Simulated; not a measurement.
# CaCu2Ge2, a composed functional: a self-consistent calculation at fixed positions

Program: an electronic-structure code (development build), plane waves with its own PAW datasets. The cell is a known structure type with other elements put in, at an estimated volume. It was generated, and needn't be a real material.

## Input

Lengths are in Å, energies in eV and positions fractional. Keys for the starting density, mixing and convergence are left out.

```yaml
crystal:
  lattice:
    - [4.131095, 0.0, 0.0]
    - [-2.065547, 3.577637, 0.0]
    - [0.0, 0.0, 7.099698]
  atoms:
    - { symbol: Ca, position: [0.0, 0.0, 0.0] }
    - { symbol: Cu, position: [0.3333, 0.6667, 0.6293], spin: 1.0 }
    - { symbol: Cu, position: [0.6667, 0.3333, 0.3707], spin: -1.0 }
    - { symbol: Ge, position: [0.3333, 0.6667, 0.26217] }
    - { symbol: Ge, position: [0.6667, 0.3333, 0.73783] }
kpoints:
  mp_grid: { grid: [3, 3, 2], shift: [0, 0, 0] }
magnetization:
  spin_polarized: true
scf:
  occupations: { method: gaussian, width: 0.0118 }
hamiltonian:
  pseudopotentials: { kind: paw }
  xc:
    exchange: pbe
    correlation: pbe
    exx: { coeff: 0.353, omega: 0.335 }
basis:
  ecutwfc: 420
```

## Result

The hybrid ran on the mesh above. Its free energy and density were then corrected to a 5×5×3 mesh, by adding the change that a PBE run showed between the two meshes.

- Free energy: -23657.9719 eV per cell, -4731.5944 eV per atom (its zero depends on the PAW datasets)
- Valence electrons: 76
- k-points at the start of the run: 8
- Spin: collinear
- Total spin moment of the cell: about -0.1 μB

Electrons near each atom are the smooth valence density's integral over a sphere (radii in Å: Ca 1.40, Cu 1.40, Ge 1.40). The spheres may overlap, only waves up to 11 Å⁻¹ are summed, and the values aren't ionic charges. The spin moments are the program's own, from other spheres that don't overlap.

| Atom | Electrons | Spin moment, μB |
|---|---|---|
| Ca 1 | 8.47 | -0.01 |
| Cu 2 | 18.51 | -0.01 |
| Cu 3 | 18.52 | 0.00 |
| Ge 4 | 12.89 | 0.01 |
| Ge 5 | 12.90 | -0.04 |

Long-wave Fourier components of the smooth valence density, as its integral over the cell times exp(-iG·r), in electrons:

| h k l | d, Å | Re | Im |
|---|---|---|---|
| 0 0 1 | 7.100 | -18.1 | 0.00 |
| 1 0 0 | 3.578 | -19.8 | 0.02 |
| 0 1 0 | 3.578 | -19.8 | -0.02 |
| 1 -1 0 | 3.578 | -19.9 | -0.02 |
| 0 0 2 | 3.550 | -16.2 | 0.00 |
| 1 0 1 | 3.195 | 18.5 | 0.00 |
| 1 0 -1 | 3.195 | 15.2 | 0.00 |
| 0 1 1 | 3.195 | 15.2 | 0.00 |
| 0 1 -1 | 3.195 | 18.5 | 0.00 |
| 1 -1 1 | 3.195 | 15.2 | 0.00 |
| 1 -1 -1 | 3.195 | 18.5 | 0.00 |
| 0 1 2 | 2.520 | 34.9 | -0.01 |
| 0 1 -2 | 2.520 | -6.80 | -0.01 |
| 1 0 2 | 2.520 | -6.80 | 0.01 |

This state isn't known to be the ground state.
